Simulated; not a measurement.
# Cd4H8, a composed functional: a self-consistent calculation at fixed positions

Program: an electronic-structure code (development build), plane waves with its own PAW datasets. The cell is a known structure type with other elements put in, then strained and with its atoms displaced. It was generated, and needn't be a real material.

## Input

Lengths are in Å, energies in eV and positions fractional. Keys for the starting density, mixing and convergence are left out.

```yaml
crystal:
  lattice:
    - [6.035613, 0.114535, -0.086093]
    - [0.069687, 3.541535, -0.056208]
    - [-0.099299, -0.106553, 6.753505]
  atoms:
    - { symbol: Cd, position: [0.245524, 0.238035, 0.389833] }
    - { symbol: Cd, position: [0.23149, 0.780043, 0.888627] }
    - { symbol: Cd, position: [0.765904, 0.249874, 0.097572] }
    - { symbol: Cd, position: [0.746469, 0.789262, 0.62163] }
    - { symbol: H, position: [0.020039, 0.221502, 0.668288] }
    - { symbol: H, position: [0.482323, 0.802658, 0.191447] }
    - { symbol: H, position: [0.529641, 0.237861, 0.82183] }
    - { symbol: H, position: [0.967956, 0.750311, 0.322026] }
    - { symbol: H, position: [0.137798, 0.250985, 0.067614] }
    - { symbol: H, position: [0.351542, 0.69649, 0.562371] }
    - { symbol: H, position: [0.65533, 0.217066, 0.426212] }
    - { symbol: H, position: [0.839006, 0.758417, 0.917283] }
kpoints:
  mp_grid: { grid: [3, 5, 3], shift: [0.5, 0.0, 0.5] }
magnetization:
  spin_polarized: false
scf:
  occupations: { method: methfessel_paxton, width: 0.0361 }
  lower_state_search: "off"
hamiltonian:
  pseudopotentials: { kind: paw }
  xc: { exchange: r2scan, correlation: pbe }
basis:
  ecutwfc: 500
```

## Result

- Free energy: -33193.0871 eV per cell, -2766.0906 eV per atom (its zero depends on the PAW datasets)
- Energy extrapolated to zero smearing: -33193.0871 eV per cell
- Valence electrons: 88
- k-points at the start of the run: 23
- Spin: not polarised

Electrons near each atom are the smooth valence density's integral over a sphere (radii in Å: Cd 1.40, H 0.66). The spheres may overlap, only waves up to 11 Å⁻¹ are summed, and the values aren't ionic charges.

| Atom | Electrons |
|---|---|
| Cd 1 | 18.43 |
| Cd 2 | 18.42 |
| Cd 3 | 18.44 |
| Cd 4 | 18.47 |
| H 5 | 0.60 |
| H 6 | 0.57 |
| H 7 | 0.59 |
| H 8 | 0.58 |
| H 9 | 0.62 |
| H 10 | 0.61 |
| H 11 | 0.61 |
| H 12 | 0.64 |

Long-wave Fourier components of the smooth valence density, as its integral over the cell times exp(-iG·r), in electrons:

| h k l | d, Å | Re | Im |
|---|---|---|---|
| 0 0 1 | 6.749 | 1.46 | 2.17 |
| 1 0 0 | 6.030 | 3.93 | 0.30 |
| 1 0 -1 | 4.561 | 4.98 | 1.94 |
| 1 0 1 | 4.435 | 1.02 | 1.49 |
| 0 1 0 | 3.538 | 7.96 | -0.73 |
| 0 0 2 | 3.374 | 10.6 | 0.60 |
| 0 1 -1 | 3.174 | 32.4 | -3.23 |
| 1 1 0 | 3.104 | 0.19 | -0.41 |
| 0 1 1 | 3.095 | -34.0 | 3.09 |
| 2 0 0 | 3.015 | -51.3 | -1.83 |
| 1 -1 0 | 3.002 | 0.16 | 0.66 |
| 1 0 -2 | 2.981 | -49.0 | -0.62 |
| 1 0 2 | 2.910 | 49.9 | 0.91 |
| 1 1 -1 | 2.865 | 40.7 | -3.85 |

This state isn't known to be the ground state.
